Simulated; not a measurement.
# NiS2, PBE with spin-orbit coupling: a self-consistent calculation at fixed positions

Program: an electronic-structure code (development build), plane waves with its own PAW datasets. The cell is a crystal's, with a point defect. It was generated, and needn't be a real material.

## Input

Lengths are in Å, energies in eV and positions fractional. Keys for the starting density, mixing and convergence are left out.

```yaml
crystal:
  lattice:
    - [3.381045, 9.6e-05, 0.000104]
    - [-1.690439, 2.92812, -8.7e-05]
    - [0.000162, -6.3e-05, 5.271816]
  atoms:
    - { symbol: Ni, position: [0.913984, 0.974723, 0.539779], spin: 2, spin_axis: [3.0e-05, -1.0e-05, 1.0] }
    - { symbol: S, position: [0.347608, 0.636007, 0.271192] }
    - { symbol: S, position: [0.693459, 0.311783, 0.733618] }
kpoints:
  mp_grid: { grid: [6, 6, 4], shift: [0.0, 0.0, 0.0] }
magnetization:
  noncollinear: true
  spin_orbit: true
scf:
  occupations: { method: fermi_dirac, width: 0.0374 }
hamiltonian:
  pseudopotentials: { kind: paw_fr }
  xc: pbe
basis:
  ecutwfc: 420
```

## Result

- Free energy: -7643.8188 eV per cell, -2547.9396 eV per atom (its zero depends on the PAW datasets)
- Energy extrapolated to zero smearing: -7643.8135 eV per cell
- Valence electrons: 30
- k-points at the start of the run: 144
- Spin: spinor wavefunctions, with every site's spin moment under 0.01 μB

Electrons near each atom are the smooth valence density's integral over a sphere (radii in Å: Ni 1.38, S 1.32). The spheres may overlap, only waves up to 11 Å⁻¹ are summed, and the values aren't ionic charges.

| Atom | Electrons |
|---|---|
| Ni 1 | 18.27 |
| S 2 | 5.16 |
| S 3 | 5.55 |

Long-wave Fourier components of the smooth valence density, as its integral over the cell times exp(-iG·r), in electrons:

| h k l | d, Å | Re | Im |
|---|---|---|---|
| 0 0 1 | 5.272 | -16.7 | 4.00 |
| 0 1 0 | 2.928 | 10.7 | 1.67 |
| 1 0 0 | 2.928 | 9.18 | 7.19 |
| 1 -1 0 | 2.928 | 10.0 | 5.69 |
| 0 0 2 | 2.636 | 7.25 | -5.97 |
| 1 0 1 | 2.560 | -14.9 | -3.15 |
| 0 1 -1 | 2.560 | -14.2 | -5.46 |
| 0 1 1 | 2.560 | -9.04 | 1.64 |
| 1 -1 1 | 2.560 | -9.12 | -2.75 |
| 1 0 -1 | 2.560 | -5.24 | -9.29 |
| 1 -1 -1 | 2.560 | -12.8 | -6.59 |
| 1 0 2 | 1.959 | 11.2 | 0.27 |
| 0 1 -2 | 1.959 | 9.08 | 6.50 |
| 1 -1 2 | 1.959 | 10.6 | -1.29 |

This state isn't known to be the ground state.
